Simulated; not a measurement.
# Au2Si2Ce, PBE: a self-consistent calculation at fixed positions

Program: an electronic-structure code (development build), plane waves with its own PAW datasets. The cell is strained, with displaced atoms. It was generated, and needn't be a real material.

## Input

Lengths are in Å, energies in eV and positions fractional. Keys for the starting density, mixing and convergence are left out.

```yaml
crystal:
  lattice:
    - [-0.018346, 4.244075, -0.007879]
    - [4.234447, -0.018346, -0.001931]
    - [2.110336, 2.122191, -5.020743]
  atoms:
    - { symbol: Au, position: [0.752558, 0.256019, 0.5006] }
    - { symbol: Au, position: [0.259351, 0.749796, 0.493936] }
    - { symbol: Si, position: [0.390614, 0.390288, 0.227996] }
    - { symbol: Si, position: [0.610246, 0.622117, 0.772777] }
    - { symbol: Ce, position: [0.016182, 0.001125, 0.989316] }
kpoints:
  mp_grid: { grid: [5, 5, 4], shift: [0.0, 0.5, 0.0] }
magnetization:
  spin_polarized: true
scf:
  occupations: { method: fermi_dirac }
hamiltonian:
  pseudopotentials: { kind: paw }
  xc: pbe
basis:
  ecutwfc: 420
```

## Result

- Free energy: -34148.7385 eV per cell, -6829.7477 eV per atom (its zero depends on the PAW datasets)
- Energy extrapolated to zero smearing: -34148.6407 eV per cell
- Valence electrons: 58
- k-points at the start of the run: 51
- Spin: collinear
- Total spin moment of the cell: about 0.6 μB

Electrons near each atom are the smooth valence density's integral over a sphere (radii in Å: Au 1.40, Si 1.40, Ce 1.40). The spheres may overlap, only waves up to 11 Å⁻¹ are summed, and the values aren't ionic charges. The spin moments are the program's own, from other spheres that don't overlap.

| Atom | Electrons | Spin moment, μB |
|---|---|---|
| Au 1 | 18.13 | 0.00 |
| Au 2 | 18.13 | 0.00 |
| Si 3 | 3.75 | 0.00 |
| Si 4 | 3.73 | 0.00 |
| Ce 5 | 9.35 | 0.56 |

Long-wave Fourier components of the smooth valence density, as the integral over the cell of the density times exp(-iG·r), in electrons:

| h k l | d, Å | Re | Im |
|---|---|---|---|
| 0 0 1 | 5.016 | -22.5 | 0.01 |
| 1 0 1 | 3.914 | 3.77 | -0.22 |
| 1 0 0 | 3.903 | 2.99 | -0.65 |
| 0 1 1 | 3.902 | 4.79 | 0.52 |
| 0 1 0 | 3.900 | 3.17 | 0.08 |
| 1 -1 0 | 3.011 | -16.8 | 0.10 |
| 1 1 1 | 2.985 | -16.7 | 0.62 |
| 1 0 2 | 2.631 | 4.65 | 0.11 |
| 0 1 2 | 2.625 | 2.87 | 0.40 |
| 0 1 -1 | 2.623 | 4.14 | -0.28 |
| 1 0 -1 | 2.622 | 4.95 | -0.64 |
| 1 -1 1 | 2.584 | 23.6 | -0.13 |
| 1 -1 -1 | 2.579 | 23.6 | -1.26 |
| 1 1 2 | 2.569 | 23.5 | -0.35 |

This state isn't known to be the ground state. An open f shell has many self-consistent states, and a run often ends in a higher one.
